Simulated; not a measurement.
# C4O4, a composed functional: a self-consistent calculation at fixed positions

Program: an electronic-structure code (development build), plane waves with its own PAW datasets. The cell is strained, with displaced atoms. It was generated, and needn't be a real material.

## Input

Lengths are in Å, energies in eV and positions fractional. Keys for the starting density, mixing and convergence are left out.

```yaml
crystal:
  lattice:
    - [5.60542962, 0.02390662, -0.1052398]
    - [0.02390662, 5.69159417, -0.01163343]
    - [-0.1052398, -0.01163343, 5.57094753]
  atoms:
    - { symbol: C, position: [0.95823563, 0.95798991, 0.95080679] }
    - { symbol: C, position: [0.53651842, 0.04223286, 0.45978372] }
    - { symbol: C, position: [0.46031566, 0.54710353, 0.06144478] }
    - { symbol: C, position: [0.03857205, 0.47874767, 0.52841414] }
    - { symbol: O, position: [0.05690127, 0.05909382, 0.06053516] }
    - { symbol: O, position: [0.41937787, 0.91850686, 0.56754064] }
    - { symbol: O, position: [0.56896223, 0.45130621, 0.93543933] }
    - { symbol: O, position: [0.93623456, 0.55440432, 0.43328407] }
kpoints:
  mp_grid: { grid: [3, 3, 3], shift: [0.5, 0.0, 0.5] }
magnetization:
  spin_polarized: false
scf:
  occupations: { method: fermi_dirac }
  lower_state_search: "off"
hamiltonian:
  pseudopotentials: { kind: paw }
  xc:
    exchange: { pbe: { weight: 1.0, kappa: 1.173, mu: 0.1158 } }
    correlation: lyp
basis:
  ecutwfc: 420
```

## Result

- Free energy: -3207.0067 eV per cell, -400.8758 eV per atom (its zero depends on the PAW datasets)
- Energy extrapolated to zero smearing: -3207.0067 eV per cell
- Valence electrons: 40
- k-points at the start of the run: 14
- Spin: not polarised

Electrons near each atom are the smooth valence density's integral over a sphere (radii in Å: C 1.06, O 0.95). The spheres may overlap, only waves up to 11 Å⁻¹ are summed, and the values aren't ionic charges.

| Atom | Electrons |
|---|---|
| C 1 | 5.57 |
| C 2 | 4.60 |
| C 3 | 4.98 |
| C 4 | 6.32 |
| O 5 | 6.28 |
| O 6 | 5.93 |
| O 7 | 6.07 |
| O 8 | 6.57 |

Long-wave Fourier components of the smooth valence density, as its integral over the cell times exp(-iG·r), in electrons:

| h k l | d, Å | Re | Im |
|---|---|---|---|
| 0 1 0 | 5.691 | -0.64 | 1.40 |
| 1 0 0 | 5.602 | 0.46 | -0.19 |
| 0 0 1 | 5.568 | -0.18 | -0.23 |
| 1 0 -1 | 4.026 | -0.17 | 4.88 |
| 1 1 0 | 4.009 | 0.99 | -5.37 |
| 0 1 -1 | 3.988 | 1.08 | -4.84 |
| 1 -1 0 | 3.976 | -0.19 | -4.01 |
| 0 1 1 | 3.972 | 0.20 | -3.36 |
| 1 0 1 | 3.877 | 0.04 | -3.04 |
| 1 1 -1 | 3.300 | 21.9 | -0.95 |
| 1 -1 -1 | 3.273 | 22.9 | 0.91 |
| 1 1 1 | 3.209 | 22.2 | 1.17 |
| 1 -1 1 | 3.200 | 23.0 | -0.32 |
| 0 2 0 | 2.846 | 19.1 | -0.08 |

This state isn't known to be the ground state.
